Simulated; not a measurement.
# ZrRb, r2SCAN: a self-consistent calculation at fixed positions

Program: an electronic-structure code (development build), plane waves with its own PAW datasets. The cell is a known structure type with other elements put in, at an estimated volume. It was generated, and needn't be a real material.

## Input

Lengths are in Å, energies in eV and positions fractional. Keys for the starting density, mixing and convergence are left out.

```yaml
crystal:
  lattice:
    - [0.0, 3.079106, 3.079106]
    - [3.079106, 0.0, 3.079106]
    - [3.079106, 3.079106, 0.0]
  atoms:
    - { symbol: Zr, position: [0.0, 0.0, 0.0] }
    - { symbol: Rb, position: [0.5, 0.5, 0.5] }
kpoints:
  mp_grid: { grid: [5, 5, 5], shift: [0.0, 0.0, 0.0] }
magnetization:
  spin_polarized: false
scf:
  occupations: { method: cold, width: 0.2539 }
  lower_state_search: "off"
hamiltonian:
  pseudopotentials: { kind: paw }
  xc: r2scan
basis:
  ecutwfc: 500
```

## Result

- Free energy: -7467.8314 eV per cell, -3733.9157 eV per atom (its zero depends on the PAW datasets)
- Energy extrapolated to zero smearing: -7467.8197 eV per cell
- Valence electrons: 21
- k-points at the start of the run: 10
- Spin: not polarised

Electrons near each atom are the smooth valence density's integral over a sphere (radii in Å: Zr 1.40, Rb 1.40). The spheres may overlap, only waves up to 11 Å⁻¹ are summed, and the values aren't ionic charges.

| Atom | Electrons |
|---|---|
| Zr 1 | 9.92 |
| Rb 2 | 7.68 |

Long-wave Fourier components of the smooth valence density, as its integral over the cell times exp(-iG·r), in electrons:

| h k l | d, Å | Re | Im |
|---|---|---|---|
| 1 1 1 | 3.555 | 2.00 | 0.00 |
| 0 0 1 | 3.555 | 2.00 | 0.00 |
| 0 1 0 | 3.555 | 2.00 | 0.00 |
| 1 0 0 | 3.555 | 2.00 | 0.00 |
| 0 1 1 | 3.079 | 10.1 | 0.00 |
| 1 0 1 | 3.079 | 10.1 | 0.00 |
| 1 1 0 | 3.079 | 10.1 | 0.00 |
| 1 1 2 | 2.177 | 6.19 | 0.00 |
| 1 -1 0 | 2.177 | 6.19 | 0.00 |
| 0 1 -1 | 2.177 | 6.19 | 0.00 |
| 1 0 -1 | 2.177 | 6.19 | 0.00 |
| 1 2 1 | 2.177 | 6.19 | 0.00 |
| 2 1 1 | 2.177 | 6.19 | 0.00 |
| 0 2 1 | 1.857 | 1.29 | 0.00 |

This state isn't known to be the ground state.
